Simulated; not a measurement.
# Fe2O2Cl2, PBE: a self-consistent calculation at fixed positions

Program: an electronic-structure code (development build), plane waves with its own PAW datasets. The cell is disordered. It was generated, and needn't be a real material.

## Input

Lengths are in Å, energies in eV and positions fractional. Keys for the starting density, mixing and convergence are left out.

```yaml
crystal:
  lattice:
    - [3.982422, 0.98079, -0.113344]
    - [-0.485684, 5.496488, 0.199179]
    - [-0.427073, -0.298703, 4.954187]
  atoms:
    - { symbol: Fe, position: [0.116559, 0.099677, 0.967049] }
    - { symbol: Fe, position: [0.5647, 0.021454, 0.509067] }
    - { symbol: O, position: [0.996172, 0.305862, 0.451461] }
    - { symbol: O, position: [0.765275, 0.490404, 0.763907] }
    - { symbol: Cl, position: [0.918295, 0.674058, 0.176722] }
    - { symbol: Cl, position: [0.22082, 0.650983, 0.66874] }
kpoints:
  mp_grid: { grid: [5, 4, 4], shift: [0.0, 0.0, 0.0] }
magnetization:
  spin_polarized: false
scf:
  occupations: { method: fermi_dirac }
  lower_state_search: "off"
hamiltonian:
  pseudopotentials: { kind: paw }
  xc: pbe
basis:
  ecutwfc: 420
```

## Result

- Free energy: -12240.1600 eV per cell, -2040.0267 eV per atom (its zero depends on the PAW datasets)
- Energy extrapolated to zero smearing: -12239.8415 eV per cell
- Valence electrons: 58
- k-points at the start of the run: 42
- Spin: not polarised

Electrons near each atom are the smooth valence density's integral over a sphere (radii in Å: Fe 1.40, O 0.95, Cl 1.28). The spheres may overlap, only waves up to 11 Å⁻¹ are summed, and the values aren't ionic charges.

| Atom | Electrons |
|---|---|
| Fe 1 | 14.74 |
| Fe 2 | 14.75 |
| O 3 | 5.27 |
| O 4 | 5.26 |
| Cl 5 | 6.01 |
| Cl 6 | 6.01 |

Long-wave Fourier components of the smooth valence density, as its integral over the cell times exp(-iG·r), in electrons:

| h k l | d, Å | Re | Im |
|---|---|---|---|
| 0 1 0 | 5.458 | 12.2 | -6.07 |
| 0 0 1 | 4.942 | -5.15 | 7.14 |
| 1 0 0 | 4.024 | 8.15 | -0.69 |
| 0 1 1 | 3.668 | -0.01 | -2.95 |
| 0 1 -1 | 3.659 | -1.85 | 0.78 |
| 1 1 0 | 3.501 | -10.1 | -9.68 |
| 1 0 -1 | 3.329 | 14.5 | -7.27 |
| 1 -1 0 | 3.028 | -4.90 | -0.39 |
| 1 1 -1 | 3.011 | 6.39 | -18.3 |
| 1 0 1 | 2.947 | 16.8 | -10.9 |
| 0 2 0 | 2.729 | 11.9 | -15.2 |
| 1 1 1 | 2.724 | 14.8 | -8.52 |
| 1 -1 -1 | 2.699 | 21.8 | -8.76 |
| 1 -1 1 | 2.479 | 23.5 | -9.70 |

This state isn't known to be the ground state.
